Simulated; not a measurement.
# Pd12Hf4, PBE: a self-consistent calculation at fixed positions

Program: an electronic-structure code (development build), plane waves with its own PAW datasets. The cell is a slab in vacuum. It was generated, and needn't be a real material.

## Input

Lengths are in Å, energies in eV and positions fractional. Keys for the starting density, mixing and convergence are left out.

```yaml
crystal:
  lattice:
    - [5.565209, 0.0, 0.0]
    - [0.319092, -9.236966, 0.0]
    - [0.0, 0.0, 12.873528]
  atoms:
    - { symbol: Pd, position: [0.75074, 0.980838, 0.225964] }
    - { symbol: Pd, position: [0.542114, 0.509892, 0.034824] }
    - { symbol: Pd, position: [0.263206, 0.998016, 0.233929] }
    - { symbol: Pd, position: [0.775773, 0.497026, 0.239757] }
    - { symbol: Pd, position: [0.518974, 0.988745, 0.028118] }
    - { symbol: Pd, position: [0.255796, 0.496116, 0.223426] }
    - { symbol: Pd, position: [0.250448, 0.225597, 0.358765] }
    - { symbol: Pd, position: [0.538832, 0.734819, 0.297134] }
    - { symbol: Pd, position: [0.798537, 0.237966, 0.364062] }
    - { symbol: Pd, position: [0.30002, 0.737258, 0.102774] }
    - { symbol: Pd, position: [0.048288, 0.243652, 0.161834] }
    - { symbol: Pd, position: [0.796135, 0.741548, 0.098994] }
    - { symbol: Hf, position: [0.550912, 0.216793, 0.167051] }
    - { symbol: Hf, position: [0.019227, 0.744368, 0.298901] }
    - { symbol: Hf, position: [0.04733, 0.001709, 0.035714] }
    - { symbol: Hf, position: [0.073568, 0.50941, 0.040991] }
kpoints:
  mp_grid: { grid: [3, 2, 1], shift: [0.5, 0.0, 0.0] }
magnetization:
  spin_polarized: false
scf:
  occupations: { method: fermi_dirac }
  lower_state_search: "off"
hamiltonian:
  pseudopotentials: { kind: paw }
  xc: pbe
basis:
  ecutwfc: 420
```

## Result

- Free energy: -146557.7178 eV per cell, -9159.8574 eV per atom (its zero depends on the PAW datasets)
- Energy extrapolated to zero smearing: -146557.5279 eV per cell
- Valence electrons: 320
- k-points at the start of the run: 4
- Spin: not polarised

Electrons near each atom are the smooth valence density's integral over a sphere (radii in Å: Pd 1.40, Hf 1.40). The spheres may overlap, only waves up to 11 Å⁻¹ are summed, and the values aren't ionic charges.

| Atom | Electrons |
|---|---|
| Pd 1 | 17.39 |
| Pd 2 | 17.28 |
| Pd 3 | 17.35 |
| Pd 4 | 17.27 |
| Pd 5 | 17.27 |
| Pd 6 | 17.37 |
| Pd 7 | 17.15 |
| Pd 8 | 17.28 |
| Pd 9 | 17.11 |
| Pd 10 | 17.39 |
| Pd 11 | 17.38 |
| Pd 12 | 17.34 |
| Hf 13 | 23.87 |
| Hf 14 | 23.82 |
| Hf 15 | 23.76 |
| Hf 16 | 23.93 |

Long-wave Fourier components of the smooth valence density, as its integral over the cell times exp(-iG·r), in electrons:

| h k l | d, Å | Re | Im |
|---|---|---|---|
| 0 0 1 | 12.873 | 107 | -214 |
| 0 1 0 | 9.237 | 4.82 | 5.60 |
| 0 1 1 | 7.505 | 0.71 | 16.7 |
| 0 1 -1 | 7.505 | -0.72 | 21.9 |
| 0 0 2 | 6.437 | -39.2 | -61.1 |
| 1 0 0 | 5.562 | 16.2 | -7.84 |
| 0 1 2 | 5.281 | 6.93 | 4.42 |
| 0 1 -2 | 5.281 | -8.23 | 1.37 |
| 1 0 1 | 5.106 | 1.07 | -18.6 |
| 1 0 -1 | 5.106 | 2.62 | -0.99 |
| 1 1 0 | 4.839 | -5.88 | 8.13 |
| 1 -1 0 | 4.694 | -3.60 | -5.31 |
| 0 2 0 | 4.619 | 2.43 | -22.5 |
| 1 1 1 | 4.530 | 7.66 | 13.2 |

This state isn't known to be the ground state.
